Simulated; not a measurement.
# OH2, PBE: a self-consistent calculation at fixed positions

Program: an electronic-structure code (development build), plane waves with its own PAW datasets. The system is an isolated atom, molecule or cluster in a periodic box.

## Input

Lengths are in Å, energies in eV and positions fractional. Keys for the starting density, mixing and convergence are left out.

```yaml
crystal:
  lattice:
    - [12.609425, 0.0, 0.0]
    - [0.0, 12.360871, 0.0]
    - [0.0, 0.0, 12.456926]
  atoms:
    - { symbol: O, position: [0.487489498, 0.467028673, 0.5174474] }
    - { symbol: H, position: [0.5421773, 0.479263605, 0.463427432] }
    - { symbol: H, position: [0.4578227, 0.532971327, 0.536572568] }
kpoints:
  mp_grid: { grid: [1, 1, 1], shift: [0.0, 0.0, 0.0] }
magnetization:
  spin_polarized: false
scf:
  occupations: { method: fermi_dirac }
  lower_state_search: "off"
hamiltonian:
  pseudopotentials: { kind: paw }
  xc: pbe
basis:
  ecutwfc: 420
```

## Result

- Free energy: -599.1640 eV per cell, -199.7213 eV per atom (its zero depends on the PAW datasets)
- Energy extrapolated to zero smearing: -599.1640 eV per cell
- Valence electrons: 8
- k-points at the start of the run: 1
- Spin: not polarised

Electrons near each atom are the smooth valence density's integral over a sphere (radii in Å: O 0.95, H 0.66). The spheres may overlap, only waves up to 11 Å⁻¹ are summed, and the values aren't ionic charges.

| Atom | Electrons |
|---|---|
| O 1 | 5.99 |
| H 2 | 1.03 |
| H 3 | 1.16 |

Long-wave Fourier components of the smooth valence density, as its integral over the cell times exp(-iG·r), in electrons:

| h k l | d, Å | Re | Im |
|---|---|---|---|
| 1 0 0 | 12.609 | -7.75 | -0.51 |
| 0 0 1 | 12.457 | -7.74 | 0.71 |
| 0 1 0 | 12.361 | -7.66 | -1.29 |
| 1 0 1 | 8.862 | 7.60 | -0.20 |
| 1 0 -1 | 8.862 | 7.41 | 1.19 |
| 1 1 0 | 8.827 | 7.36 | 1.74 |
| 1 -1 0 | 8.827 | 7.48 | -0.77 |
| 0 1 1 | 8.774 | 7.51 | 0.57 |
| 0 1 -1 | 8.774 | 7.30 | 1.92 |
| 1 1 1 | 7.202 | -7.32 | -1.03 |
| 1 1 -1 | 7.202 | -6.93 | -2.34 |
| 1 -1 1 | 7.202 | -7.24 | 1.41 |
| 1 -1 -1 | 7.202 | -7.25 | 0.08 |
| 2 0 0 | 6.305 | 7.08 | 0.95 |

This state isn't known to be the ground state.
